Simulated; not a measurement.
# OsPt2, a composed functional: a self-consistent calculation at fixed positions

Program: an electronic-structure code (development build), plane waves with its own PAW datasets. The cell is a known structure type with other elements put in, at an estimated volume. It was generated, and needn't be a real material.

## Input

Lengths are in Å, energies in eV and positions fractional. Keys for the starting density, mixing and convergence are left out.

```yaml
crystal:
  lattice:
    - [1.52041834, 2.63344158, 0.0]
    - [-1.52041834, 2.63344158, 0.0]
    - [0.0, 0.0, 4.89087596]
  atoms:
    - { symbol: Os, position: [0.0, 0.0, 0.0], spin: 2.0 }
    - { symbol: Pt, position: [0.3333, 0.3334, 0.25], spin: 0.0 }
    - { symbol: Pt, position: [0.6667, 0.6666, 0.75], spin: 0.0 }
kpoints:
  mp_grid: { grid: [7, 7, 4], shift: [0, 0, 0] }
magnetization:
  spin_polarized: true
scf:
  occupations: { method: fermi_dirac }
hamiltonian:
  pseudopotentials: { kind: paw }
  xc: { exchange: pbe, correlation: pbe, exx: { coeff: 0.433 } }
basis:
  ecutwfc: 420
```

## Result

- Free energy: -36413.0347 eV per cell, -12137.6782 eV per atom (its zero depends on the PAW datasets)
- Energy extrapolated to zero smearing: -36413.0332 eV per cell
- Valence electrons: 52
- k-points at the start of the run: 60
- Spin: collinear, with every site's spin moment under 0.01 μB

Electrons near each atom are the smooth valence density's integral over a sphere (radii in Å: Os 1.40, Pt 1.40). The spheres may overlap, only waves up to 11 Å⁻¹ are summed, and the values aren't ionic charges.

| Atom | Electrons |
|---|---|
| Os 1 | 17.94 |
| Pt 2 | 18.54 |
| Pt 3 | 18.54 |

Long-wave Fourier components of the smooth valence density, as its integral over the cell times exp(-iG·r), in electrons:

| h k l | d, Å | Re | Im |
|---|---|---|---|
| 0 0 1 | 4.891 | 12.8 | 0.00 |
| 0 1 0 | 2.633 | -1.65 | 0.00 |
| 1 1 0 | 2.633 | -1.65 | 0.00 |
| 1 0 0 | 2.633 | -1.65 | 0.00 |
| 0 0 2 | 2.445 | -10.2 | 0.00 |
| 0 1 1 | 2.319 | -7.55 | 0.00 |
| 0 1 -1 | 2.319 | 20.6 | 0.00 |
| 1 1 1 | 2.319 | 20.6 | 0.00 |
| 1 1 -1 | 2.319 | -7.55 | 0.00 |
| 1 0 1 | 2.319 | -7.55 | 0.00 |
| 1 0 -1 | 2.319 | 20.6 | 0.00 |
| 0 1 2 | 1.792 | 9.17 | 0.00 |
| 0 1 -2 | 1.792 | 9.39 | 0.00 |
| 1 0 2 | 1.792 | 9.17 | 0.00 |

This state isn't known to be the ground state.
